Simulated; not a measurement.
# CrK2F6, PBE: a self-consistent calculation at fixed positions

Program: an electronic-structure code (development build), plane waves with its own PAW datasets. The cell is a known structure type with other elements put in, at an estimated volume. It was generated, and needn't be a real material.

## Input

Lengths are in Å, energies in eV and positions fractional. Keys for the starting density, mixing and convergence are left out.

```yaml
crystal:
  lattice:
    - [0.0, 4.11841151, 4.11841151]
    - [4.11841151, 0.0, 4.11841151]
    - [4.11841151, 4.11841151, 0.0]
  atoms:
    - { symbol: Cr, position: [0.0, 0.0, 0.0], spin: 2.0 }
    - { symbol: K, position: [0.25, 0.25, 0.25] }
    - { symbol: K, position: [0.75, 0.75, 0.75] }
    - { symbol: F, position: [0.771778146, 0.228221854, 0.228221854] }
    - { symbol: F, position: [0.228221854, 0.771778146, 0.771778146] }
    - { symbol: F, position: [0.228221854, 0.771778146, 0.228221854] }
    - { symbol: F, position: [0.771778146, 0.228221854, 0.771778146] }
    - { symbol: F, position: [0.228221854, 0.228221854, 0.771778146] }
    - { symbol: F, position: [0.771778146, 0.771778146, 0.228221854] }
kpoints:
  mp_grid: { grid: [4, 4, 4], shift: [0.0, 0.0, 0.0] }
magnetization:
  spin_polarized: true
scf:
  occupations: { method: fermi_dirac }
hamiltonian:
  pseudopotentials: { kind: paw }
  xc: pbe
basis:
  ecutwfc: 420
```

## Result

- Free energy: -11311.5594 eV per cell, -1256.8399 eV per atom (its zero depends on the PAW datasets)
- Energy extrapolated to zero smearing: -11311.4672 eV per cell
- Valence electrons: 74
- k-points at the start of the run: 8
- Spin: collinear
- Total spin moment of the cell: about 2.0 μB

Electrons near each atom are the smooth valence density's integral over a sphere (radii in Å: Cr 1.40, K 1.40, F 0.96). The spheres may overlap, only waves up to 11 Å⁻¹ are summed, and the values aren't ionic charges. The spin moments are the program's own, from other spheres that don't overlap.

| Atom | Electrons | Spin moment, μB |
|---|---|---|
| Cr 1 | 14.62 | 1.65 |
| K 2 | 7.81 | 0.00 |
| K 3 | 7.81 | 0.00 |
| F 4 | 6.68 | 0.00 |
| F 5 | 6.68 | 0.00 |
| F 6 | 6.68 | 0.00 |
| F 7 | 6.68 | 0.00 |
| F 8 | 6.68 | 0.00 |
| F 9 | 6.68 | 0.00 |

Long-wave Fourier components of the smooth valence density, as its integral over the cell times exp(-iG·r), in electrons:

| h k l | d, Å | Re | Im |
|---|---|---|---|
| 0 0 1 | 4.755 | 16.5 | 0.00 |
| 0 1 0 | 4.755 | 16.5 | 0.00 |
| 1 0 0 | 4.755 | 16.5 | 0.00 |
| 1 1 1 | 4.755 | 16.5 | 0.00 |
| 0 1 1 | 4.118 | 11.0 | 0.00 |
| 1 0 1 | 4.118 | 11.0 | 0.00 |
| 1 1 0 | 4.118 | 11.0 | 0.00 |
| 0 1 -1 | 2.912 | 8.82 | 0.00 |
| 1 0 -1 | 2.912 | 8.82 | 0.00 |
| 1 1 2 | 2.912 | 8.82 | 0.00 |
| 1 2 1 | 2.912 | 8.82 | 0.00 |
| 1 -1 0 | 2.912 | 8.82 | 0.00 |
| 2 1 1 | 2.912 | 8.82 | 0.00 |
| 0 1 2 | 2.483 | 6.75 | 0.00 |

This state isn't known to be the ground state.
